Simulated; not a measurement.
# Ho4Zn4As6, r2SCAN: a self-consistent calculation at fixed positions

Program: an electronic-structure code (development build), plane waves with its own PAW datasets. The cell is a known structure type with other elements put in, at an estimated volume. It was generated, and needn't be a real material.

## Input

Lengths are in Å, energies in eV and positions fractional. Keys for the starting density, mixing and convergence are left out.

```yaml
crystal:
  lattice:
    - [0.0, 4.06421071, 0.0]
    - [7.65657268, -2.03210585, 0.0]
    - [-0.90807165, 2.03210585, -9.11176026]
  atoms:
    - { symbol: Ho, position: [0.26674, 0.86919, 0.33571] }
    - { symbol: Ho, position: [0.73326, 0.13081, 0.66429] }
    - { symbol: Ho, position: [0.39395, 0.73768, 0.94978] }
    - { symbol: Ho, position: [0.60605, 0.26232, 0.05022] }
    - { symbol: Zn, position: [0.04012, 0.76594, 0.6857] }
    - { symbol: Zn, position: [0.95988, 0.23406, 0.3143] }
    - { symbol: Zn, position: [0.41019, 0.47324, 0.65286] }
    - { symbol: Zn, position: [0.58981, 0.52676, 0.34714] }
    - { symbol: As, position: [0.07743, 0.02999, 0.87513] }
    - { symbol: As, position: [0.92257, 0.97001, 0.12487] }
    - { symbol: As, position: [0.15341, 0.50649, 0.19967] }
    - { symbol: As, position: [0.84659, 0.49351, 0.80033] }
    - { symbol: As, position: [0.38709, 0.2341, 0.45992] }
    - { symbol: As, position: [0.61291, 0.7659, 0.54008] }
kpoints:
  mp_grid: { grid: [5, 3, 2], shift: [0.5, 0.0, 0.0] }
magnetization:
  spin_polarized: false
scf:
  occupations: { method: fermi_dirac }
  lower_state_search: standard
hamiltonian:
  pseudopotentials: { kind: paw }
  xc: r2scan
basis:
  ecutwfc: 500
```

## Result

- Free energy: -87815.0291 eV per cell, -6272.5021 eV per atom (its zero depends on the PAW datasets)
- Energy extrapolated to zero smearing: -87814.2478 eV per cell
- Valence electrons: 222
- k-points at the start of the run: 16
- Spin: not polarised

Electrons near each atom are the smooth valence density's integral over a sphere (radii in Å: Ho 1.40, Zn 1.40, As 1.40). The spheres may overlap, only waves up to 11 Å⁻¹ are summed, and the values aren't ionic charges.

| Atom | Electrons |
|---|---|
| Ho 1 | 18.96 |
| Ho 2 | 18.96 |
| Ho 3 | 18.94 |
| Ho 4 | 18.94 |
| Zn 5 | 11.53 |
| Zn 6 | 11.53 |
| Zn 7 | 11.50 |
| Zn 8 | 11.50 |
| As 9 | 14.34 |
| As 10 | 14.34 |
| As 11 | 14.38 |
| As 12 | 14.38 |
| As 13 | 14.44 |
| As 14 | 14.44 |

Long-wave Fourier components of the smooth valence density, as its integral over the cell times exp(-iG·r), in electrons:

| h k l | d, Å | Re | Im |
|---|---|---|---|
| 0 0 1 | 9.112 | -3.36 | 0.00 |
| 0 1 0 | 7.619 | 5.71 | 0.00 |
| 0 1 -1 | 6.153 | 10.6 | 0.00 |
| 0 1 1 | 5.579 | -3.48 | 0.00 |
| 0 0 2 | 4.556 | -7.89 | 0.00 |
| 0 1 -2 | 4.093 | 26.5 | 0.00 |
| 1 0 0 | 3.859 | -9.41 | 0.00 |
| 1 -1 1 | 3.859 | -9.41 | 0.00 |
| 1 -1 0 | 3.819 | -6.41 | 0.00 |
| 1 0 1 | 3.819 | -6.41 | 0.00 |
| 0 2 0 | 3.809 | -11.8 | 0.00 |
| 0 1 2 | 3.750 | 2.00 | 0.00 |
| 0 2 -1 | 3.646 | -9.10 | 0.00 |
| 0 2 1 | 3.397 | 33.9 | 0.00 |

This state isn't known to be the ground state.
